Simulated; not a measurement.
# Er2Cs2Se6Zn2, PBE: a self-consistent calculation at fixed positions

Program: an electronic-structure code (development build), plane waves with its own PAW datasets. The cell is disordered. It was generated, and needn't be a real material.

## Input

Lengths are in Å, energies in eV and positions fractional. Keys for the starting density, mixing and convergence are left out.

```yaml
crystal:
  lattice:
    - [8.303611, -3.199651, 1.21768]
    - [0.856196, 5.427328, -0.175819]
    - [-0.638271, 0.939273, 8.20844]
  atoms:
    - { symbol: Er, position: [0.479119, 0.366524, 0.134292] }
    - { symbol: Er, position: [0.31032, 0.883932, 0.890032] }
    - { symbol: Cs, position: [0.70485, 0.733216, 0.760343] }
    - { symbol: Cs, position: [0.062427, 0.361976, 0.652743] }
    - { symbol: Se, position: [0.138949, 0.359806, 0.060042] }
    - { symbol: Se, position: [0.293107, 0.981382, 0.513622] }
    - { symbol: Se, position: [0.440175, 0.45787, 0.49854] }
    - { symbol: Se, position: [0.229863, 0.654438, 0.292042] }
    - { symbol: Se, position: [0.529141, 0.870004, 0.296357] }
    - { symbol: Se, position: [0.819719, 0.034414, 0.37716] }
    - { symbol: Zn, position: [0.815477, 0.58625, 0.241579] }
    - { symbol: Zn, position: [0.839782, 0.152117, 0.051077] }
kpoints:
  mp_grid: { grid: [2, 4, 2], shift: [0.0, 0.5, 0.5] }
magnetization:
  spin_polarized: false
scf:
  occupations: { method: fermi_dirac }
  lower_state_search: "off"
hamiltonian:
  pseudopotentials: { kind: paw }
  xc: pbe
basis:
  ecutwfc: 420
```

## Result

- Free energy: -74969.7628 eV per cell, -6247.4802 eV per atom (its zero depends on the PAW datasets)
- Energy extrapolated to zero smearing: -74969.1304 eV per cell
- Valence electrons: 182
- k-points at the start of the run: 8
- Spin: not polarised

Electrons near each atom are the smooth valence density's integral over a sphere (radii in Å: Er 1.40, Cs 1.40, Se 1.40, Zn 1.40). The spheres may overlap, only waves up to 11 Å⁻¹ are summed, and the values aren't ionic charges.

| Atom | Electrons |
|---|---|
| Er 1 | 19.94 |
| Er 2 | 19.90 |
| Cs 3 | 6.70 |
| Cs 4 | 6.70 |
| Se 5 | 14.93 |
| Se 6 | 14.93 |
| Se 7 | 14.88 |
| Se 8 | 14.91 |
| Se 9 | 14.88 |
| Se 10 | 14.88 |
| Zn 11 | 10.91 |
| Zn 12 | 10.97 |

Long-wave Fourier components of the smooth valence density, as its integral over the cell times exp(-iG·r), in electrons:

| h k l | d, Å | Re | Im |
|---|---|---|---|
| 1 0 0 | 8.771 | -27.4 | -27.7 |
| 0 0 1 | 8.261 | 1.54 | -47.5 |
| 1 0 1 | 6.132 | 22.0 | 8.75 |
| 1 0 -1 | 5.902 | -4.06 | -12.4 |
| 0 1 0 | 5.357 | 0.77 | 2.42 |
| 1 -1 0 | 5.082 | -6.72 | 19.4 |
| 0 1 1 | 4.657 | -11.8 | -1.21 |
| 1 -1 -1 | 4.426 | -24.2 | 2.45 |
| 2 0 0 | 4.386 | -20.6 | 31.2 |
| 0 1 -1 | 4.349 | -6.19 | -29.9 |
| 1 -1 1 | 4.237 | 7.01 | -1.10 |
| 1 1 0 | 4.190 | 11.3 | -5.15 |
| 0 0 2 | 4.131 | 6.67 | 4.37 |
| 2 0 1 | 3.936 | 4.96 | -16.8 |

This state isn't known to be the ground state.
